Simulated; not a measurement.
# In3Pd3Gd3, a composed functional: a self-consistent calculation at fixed positions

Program: an electronic-structure code (development build), plane waves with its own PAW datasets. The cell is a known structure type with other elements put in, at an estimated volume. It was generated, and needn't be a real material.

## Input

Lengths are in Å, energies in eV and positions fractional. Keys for the starting density, mixing and convergence are left out.

```yaml
crystal:
  lattice:
    - [3.83739149, 6.64655429, 0.0]
    - [-3.83739149, 6.64655429, 0.0]
    - [0.0, 0.0, 3.76228479]
  atoms:
    - { symbol: In, position: [0.245, 0.755, 0.0] }
    - { symbol: In, position: [0.755, 0.0, 0.0] }
    - { symbol: In, position: [0.0, 0.245, 0.0] }
    - { symbol: Pd, position: [0.0, 0.0, 0.5] }
    - { symbol: Pd, position: [0.3333, 0.3334, 0.0] }
    - { symbol: Pd, position: [0.6667, 0.6666, 0.0] }
    - { symbol: Gd, position: [0.585, 0.415, 0.5] }
    - { symbol: Gd, position: [0.415, 0.0, 0.5] }
    - { symbol: Gd, position: [0.0, 0.585, 0.5] }
kpoints:
  mp_grid: { grid: [3, 3, 5], shift: [0.0, 0.0, 0.5] }
magnetization:
  spin_polarized: false
scf:
  occupations: { method: fermi_dirac }
  lower_state_search: "off"
hamiltonian:
  pseudopotentials: { kind: paw }
  xc: { exchange: rpw86, correlation: pbe }
basis:
  ecutwfc: 420
```

## Result

- Free energy: -66164.1811 eV per cell, -7351.5757 eV per atom (its zero depends on the PAW datasets)
- Energy extrapolated to zero smearing: -66163.3246 eV per cell
- Valence electrons: 147
- k-points at the start of the run: 12
- Spin: not polarised

Electrons near each atom are the smooth valence density's integral over a sphere (radii in Å: In 1.40, Pd 1.40, Gd 1.40). The spheres may overlap, only waves up to 11 Å⁻¹ are summed, and the values aren't ionic charges.

| Atom | Electrons |
|---|---|
| In 1 | 11.65 |
| In 2 | 11.65 |
| In 3 | 11.65 |
| Pd 4 | 17.56 |
| Pd 5 | 17.37 |
| Pd 6 | 17.37 |
| Gd 7 | 15.90 |
| Gd 8 | 15.90 |
| Gd 9 | 15.90 |

Long-wave Fourier components of the smooth valence density, as its integral over the cell times exp(-iG·r), in electrons:

| h k l | d, Å | Re | Im |
|---|---|---|---|
| 0 1 0 | 6.647 | 0.74 | 0.00 |
| 1 1 0 | 6.647 | 0.76 | 0.00 |
| 1 0 0 | 6.647 | 0.76 | 0.00 |
| 1 2 0 | 3.837 | 17.0 | -6.17 |
| 1 -1 0 | 3.837 | 17.0 | -6.17 |
| 2 1 0 | 3.837 | 17.0 | 6.17 |
| 0 0 1 | 3.762 | 3.37 | 0.00 |
| 0 2 0 | 3.323 | 14.2 | 0.00 |
| 2 2 0 | 3.323 | 14.2 | 0.00 |
| 2 0 0 | 3.323 | 14.2 | 0.00 |
| 0 1 1 | 3.274 | -8.21 | 0.00 |
| 0 1 -1 | 3.274 | -8.21 | 0.00 |
| 1 0 1 | 3.274 | -8.19 | 0.00 |
| 1 0 -1 | 3.274 | -8.19 | 0.00 |

A later search on this cell and these settings reached a state 12 meV per atom lower, so the state above isn't the ground state.
